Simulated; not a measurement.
# SmLiCs2Cl6, PBE: a self-consistent calculation at fixed positions

Program: an electronic-structure code (development build), plane waves with its own PAW datasets. The cell is a known structure type with other elements put in, at an estimated volume. It was generated, and needn't be a real material.

## Input

Lengths are in Å, energies in eV and positions fractional. Keys for the starting density, mixing and convergence are left out.

```yaml
crystal:
  lattice:
    - [0.0, 5.19380705, 5.19380705]
    - [5.19380705, 0.0, 5.19380705]
    - [5.19380705, 5.19380705, 0.0]
  symmetry: { detect: false, time_reversal: true }
  atoms:
    - { symbol: Sm, position: [0.0, 0.0, 0.0], spin: 5.0 }
    - { symbol: Li, position: [0.5, 0.5, 0.5] }
    - { symbol: Cs, position: [0.25, 0.25, 0.25] }
    - { symbol: Cs, position: [0.75, 0.75, 0.75] }
    - { symbol: Cl, position: [0.737783188, 0.262216812, 0.262216812] }
    - { symbol: Cl, position: [0.262216812, 0.737783188, 0.737783188] }
    - { symbol: Cl, position: [0.262216812, 0.737783188, 0.262216812] }
    - { symbol: Cl, position: [0.737783188, 0.262216812, 0.737783188] }
    - { symbol: Cl, position: [0.262216812, 0.262216812, 0.737783188] }
    - { symbol: Cl, position: [0.737783188, 0.737783188, 0.262216812] }
kpoints:
  mp_grid: { grid: [3, 3, 3], shift: [0.0, 0.0, 0.0] }
magnetization:
  spin_polarized: true
scf:
  occupations: { method: fermi_dirac, width: 0.0972 }
hamiltonian:
  pseudopotentials: { kind: paw }
  xc: pbe
basis:
  ecutwfc: 420
```

## Result

- Free energy: -26288.0001 eV per cell, -2628.8000 eV per atom (its zero depends on the PAW datasets)
- Energy extrapolated to zero smearing: -26287.9064 eV per cell
- Valence electrons: 79
- k-points at the start of the run: 14
- Spin: collinear
- Total spin moment of the cell: about 5.0 μB

Electrons near each atom are the smooth valence density's integral over a sphere (radii in Å: Sm 1.40, Li 1.40, Cs 1.40, Cl 1.28). The spheres may overlap, only waves up to 11 Å⁻¹ are summed, and the values aren't ionic charges. The spin moments are the program's own, from other spheres that don't overlap.

| Atom | Electrons | Spin moment, μB |
|---|---|---|
| Sm 1 | 13.60 | 5.12 |
| Li 2 | 2.83 | 0.00 |
| Cs 3 | 6.69 | 0.00 |
| Cs 4 | 6.69 | 0.00 |
| Cl 5 | 6.24 | -0.03 |
| Cl 6 | 6.24 | -0.03 |
| Cl 7 | 6.24 | -0.03 |
| Cl 8 | 6.24 | -0.03 |
| Cl 9 | 6.24 | -0.03 |
| Cl 10 | 6.24 | -0.03 |

Long-wave Fourier components of the smooth valence density, as its integral over the cell times exp(-iG·r), in electrons:

| h k l | d, Å | Re | Im |
|---|---|---|---|
| 0 0 1 | 5.997 | 7.89 | 0.00 |
| 0 1 0 | 5.997 | 7.89 | 0.00 |
| 1 0 0 | 5.997 | 7.89 | 0.00 |
| 1 1 1 | 5.997 | 7.89 | 0.00 |
| 0 1 1 | 5.194 | 14.2 | 0.00 |
| 1 0 1 | 5.194 | 14.2 | 0.00 |
| 1 1 0 | 5.194 | 14.2 | 0.00 |
| 0 1 -1 | 3.673 | 11.8 | 0.00 |
| 1 0 -1 | 3.673 | 11.8 | 0.00 |
| 1 1 2 | 3.673 | 11.8 | 0.00 |
| 1 2 1 | 3.673 | 11.8 | 0.00 |
| 1 -1 0 | 3.673 | 11.8 | 0.00 |
| 2 1 1 | 3.673 | 11.8 | 0.00 |
| 1 1 -1 | 3.132 | 7.69 | 0.00 |

This state isn't known to be the ground state. An open f shell has many self-consistent states, and a run often ends in a higher one.
